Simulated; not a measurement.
# Mn4Sb2C6Ir2, PBE: a self-consistent calculation at fixed positions

Program: an electronic-structure code (development build), plane waves with its own PAW datasets. The cell is a stack of two films. It was generated, and needn't be a real material.

## Input

Lengths are in Å, energies in eV and positions fractional. Keys for the starting density, mixing and convergence are left out.

```yaml
crystal:
  lattice:
    - [4.253349, -0.099771, 0.07216]
    - [-0.099771, 4.109855, -0.033907]
    - [0.195224, -0.091734, 11.18435]
  atoms:
    - { symbol: Mn, position: [0.358743, 0.755168, 0.272432] }
    - { symbol: Mn, position: [0.853963, 0.191869, 0.2959] }
    - { symbol: Sb, position: [0.881986, 0.78442, 0.121609] }
    - { symbol: Sb, position: [0.300463, 0.200136, 0.466684] }
    - { symbol: Mn, position: [0.848011, 0.713992, 0.46311] }
    - { symbol: Mn, position: [0.268819, 0.280279, 0.110247] }
    - { symbol: C, position: [0.368172, 0.915419, 0.638871] }
    - { symbol: C, position: [0.654961, 0.190577, 0.853058] }
    - { symbol: C, position: [0.361076, 0.374418, 0.650103] }
    - { symbol: C, position: [0.077688, 0.181846, 0.879719] }
    - { symbol: C, position: [0.808809, 0.628686, 0.741664] }
    - { symbol: C, position: [0.770577, 0.726964, 0.937342] }
    - { symbol: Ir, position: [0.363234, 0.625907, 0.83661] }
    - { symbol: Ir, position: [0.832935, 0.21741, 0.641747] }
kpoints:
  mp_grid: { grid: [4, 5, 2], shift: [0.0, 0.5, 0.5] }
magnetization:
  spin_polarized: false
scf:
  occupations: { method: fermi_dirac }
  lower_state_search: "off"
hamiltonian:
  pseudopotentials: { kind: paw }
  xc: pbe
basis:
  ecutwfc: 420
```

## Result

- Free energy: -53912.4967 eV per cell, -3850.8926 eV per atom (its zero depends on the PAW datasets)
- Energy extrapolated to zero smearing: -53912.1606 eV per cell
- Valence electrons: 148
- k-points at the start of the run: 20
- Spin: not polarised

Electrons near each atom are the smooth valence density's integral over a sphere (radii in Å: Mn 1.40, Sb 1.40, C 1.06, Ir 1.40). The spheres may overlap, only waves up to 11 Å⁻¹ are summed, and the values aren't ionic charges.

| Atom | Electrons |
|---|---|
| Mn 1 | 14.31 |
| Mn 2 | 14.36 |
| Sb 3 | 13.33 |
| Sb 4 | 13.28 |
| Mn 5 | 14.20 |
| Mn 6 | 14.22 |
| C 7 | 3.43 |
| C 8 | 3.38 |
| C 9 | 3.66 |
| C 10 | 3.34 |
| C 11 | 3.52 |
| C 12 | 3.45 |
| Ir 13 | 15.95 |
| Ir 14 | 16.13 |

Long-wave Fourier components of the smooth valence density, as its integral over the cell times exp(-iG·r), in electrons:

| h k l | d, Å | Re | Im |
|---|---|---|---|
| 0 0 1 | 11.178 | -10.9 | -10.3 |
| 0 0 2 | 5.589 | -10.7 | -2.79 |
| 1 0 0 | 4.248 | 6.78 | -1.33 |
| 0 1 0 | 4.106 | -0.45 | -3.29 |
| 1 0 1 | 4.016 | -8.49 | -19.4 |
| 1 0 -1 | 3.927 | -0.14 | -2.38 |
| 0 1 -1 | 3.873 | -11.6 | 20.0 |
| 0 1 1 | 3.835 | -2.51 | -0.51 |
| 0 0 3 | 3.726 | -15.2 | -2.02 |
| 1 0 2 | 3.438 | 10.7 | -9.68 |
| 0 1 -2 | 3.333 | 15.5 | 2.25 |
| 1 0 -2 | 3.328 | 3.48 | 10.3 |
| 0 1 2 | 3.285 | -13.5 | -7.77 |
| 1 -1 0 | 3.025 | 12.7 | 12.1 |

This state isn't known to be the ground state.
